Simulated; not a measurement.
# K4HgP2, PBE: a self-consistent calculation at fixed positions

Program: an electronic-structure code (development build), plane waves with its own PAW datasets. The cell is strained, with displaced atoms. It was generated, and needn't be a real material.

## Input

Lengths are in Å, energies in eV and positions fractional. Keys for the starting density, mixing and convergence are left out.

```yaml
crystal:
  lattice:
    - [2.775186, 4.852042, 0.01036]
    - [-2.773377, 4.850997, -0.01436]
    - [0.038595, -3.238005, 8.799183]
  atoms:
    - { symbol: K, position: [0.387213, 0.383732, 0.165575] }
    - { symbol: K, position: [0.611776, 0.614164, 0.829686] }
    - { symbol: Hg, position: [0.995275, 0.005985, 0.00178] }
    - { symbol: P, position: [0.09353, 0.08391, 0.26609] }
    - { symbol: P, position: [0.90938, 0.917065, 0.731958] }
    - { symbol: K, position: [0.205054, 0.200446, 0.6206] }
    - { symbol: K, position: [0.795894, 0.784347, 0.379363] }
kpoints:
  mp_grid: { grid: [4, 4, 2], shift: [0.5, 0.0, 0.5] }
magnetization:
  spin_polarized: false
scf:
  occupations: { method: fermi_dirac, width: 0.018 }
  lower_state_search: "off"
hamiltonian:
  pseudopotentials: { kind: paw }
  xc: pbe
basis:
  ecutwfc: 420
```

## Result

- Free energy: -21478.5805 eV per cell, -3068.3686 eV per atom (its zero depends on the PAW datasets)
- Energy extrapolated to zero smearing: -21478.5805 eV per cell
- Valence electrons: 66
- k-points at the start of the run: 16
- Spin: not polarised

Electrons near each atom are the smooth valence density's integral over a sphere (radii in Å: K 1.40, Hg 1.40, P 1.39). The spheres may overlap, only waves up to 11 Å⁻¹ are summed, and the values aren't ionic charges.

| Atom | Electrons |
|---|---|
| K 1 | 7.85 |
| K 2 | 7.85 |
| Hg 3 | 18.81 |
| P 4 | 4.49 |
| P 5 | 4.45 |
| K 6 | 7.86 |
| K 7 | 7.85 |

Long-wave Fourier components of the smooth valence density, as its integral over the cell times exp(-iG·r), in electrons:

| h k l | d, Å | Re | Im |
|---|---|---|---|
| 0 0 1 | 8.798 | 14.0 | -0.09 |
| 1 1 -1 | 4.772 | 15.2 | 0.15 |
| 1 0 0 | 4.745 | 15.9 | 0.39 |
| 0 1 0 | 4.731 | 15.9 | -0.53 |
| 1 1 0 | 4.552 | 9.67 | -0.65 |
| 0 1 -1 | 4.536 | 10.2 | -1.01 |
| 1 0 -1 | 4.515 | 10.1 | 0.61 |
| 0 0 2 | 4.399 | 2.94 | -0.64 |
| 1 1 -2 | 3.910 | 5.69 | 0.79 |
| 1 0 1 | 3.904 | 5.23 | 0.06 |
| 0 1 1 | 3.875 | 5.62 | -0.70 |
| 0 1 -2 | 3.572 | 31.7 | 0.14 |
| 1 1 1 | 3.571 | 31.5 | 0.53 |
| 1 0 -2 | 3.545 | 31.5 | 0.51 |

This state isn't known to be the ground state.
